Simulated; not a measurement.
# As4B2Rb6, r2SCAN: a self-consistent calculation at fixed positions

Program: an electronic-structure code (development build), plane waves with its own PAW datasets. The cell is strained, with displaced atoms. It was generated, and needn't be a real material.

## Input

Lengths are in Å, energies in eV and positions fractional. Keys for the starting density, mixing and convergence are left out.

```yaml
crystal:
  lattice:
    - [4.850549, 4.635744, 0.012002]
    - [4.816905, -4.600927, 0.0013]
    - [3.420758, 0.00216, -8.977125]
  atoms:
    - { symbol: As, position: [0.071914, 0.644157, 0.644009] }
    - { symbol: As, position: [0.350233, 0.896231, 0.84854] }
    - { symbol: As, position: [0.91686, 0.381458, 0.35129] }
    - { symbol: As, position: [0.658686, 0.083914, 0.153211] }
    - { symbol: B, position: [0.252457, 0.79767, 0.72136] }
    - { symbol: B, position: [0.784874, 0.234644, 0.213936] }
    - { symbol: Rb, position: [0.170725, 0.830258, 0.248888] }
    - { symbol: Rb, position: [0.85453, 0.154153, 0.731131] }
    - { symbol: Rb, position: [0.349103, 0.244723, 0.521553] }
    - { symbol: Rb, position: [0.769678, 0.649344, 0.01128] }
    - { symbol: Rb, position: [0.638614, 0.727595, 0.470533] }
    - { symbol: Rb, position: [0.248225, 0.362801, 0.987987] }
kpoints:
  mp_grid: { grid: [3, 3, 2], shift: [0.0, 0.5, 0.0] }
magnetization:
  spin_polarized: false
scf:
  occupations: { method: fermi_dirac, width: 0.0313 }
  lower_state_search: "off"
hamiltonian:
  pseudopotentials: { kind: paw }
  xc: r2scan
basis:
  ecutwfc: 500
```

## Result

- Free energy: -39443.0948 eV per cell, -3286.9246 eV per atom (its zero depends on the PAW datasets)
- Energy extrapolated to zero smearing: -39443.0948 eV per cell
- Valence electrons: 120
- k-points at the start of the run: 10
- Spin: not polarised

Electrons near each atom are the smooth valence density's integral over a sphere (radii in Å: As 1.40, B 1.15, Rb 1.40). The spheres may overlap, only waves up to 11 Å⁻¹ are summed, and the values aren't ionic charges.

| Atom | Electrons |
|---|---|
| As 1 | 14.15 |
| As 2 | 14.38 |
| As 3 | 14.04 |
| As 4 | 14.59 |
| B 5 | 2.91 |
| B 6 | 3.15 |
| Rb 7 | 7.47 |
| Rb 8 | 7.47 |
| Rb 9 | 7.48 |
| Rb 10 | 7.48 |
| Rb 11 | 7.50 |
| Rb 12 | 7.47 |

Long-wave Fourier components of the smooth valence density, as the integral over the cell of the density times exp(-iG·r), in electrons:

| h k l | d, Å | Re | Im |
|---|---|---|---|
| 0 0 1 | 8.982 | -1.56 | -0.74 |
| 1 0 0 | 6.485 | 9.45 | 0.19 |
| 0 1 0 | 6.436 | 3.04 | 3.47 |
| 1 0 1 | 6.031 | 10.0 | 0.55 |
| 0 1 1 | 6.004 | -2.42 | 1.87 |
| 1 1 1 | 4.774 | 2.19 | 3.24 |
| 1 0 -1 | 4.721 | -36.8 | 0.19 |
| 0 1 -1 | 4.697 | 32.3 | -1.72 |
| 1 -1 0 | 4.618 | -37.1 | -0.53 |
| 1 1 0 | 4.519 | -9.69 | -1.13 |
| 0 0 2 | 4.491 | -7.36 | -2.55 |
| 1 0 2 | 4.226 | -5.80 | -3.26 |
| 0 1 2 | 4.221 | -15.9 | -4.04 |
| 1 -1 -1 | 4.111 | -4.77 | 1.24 |

This state isn't known to be the ground state.
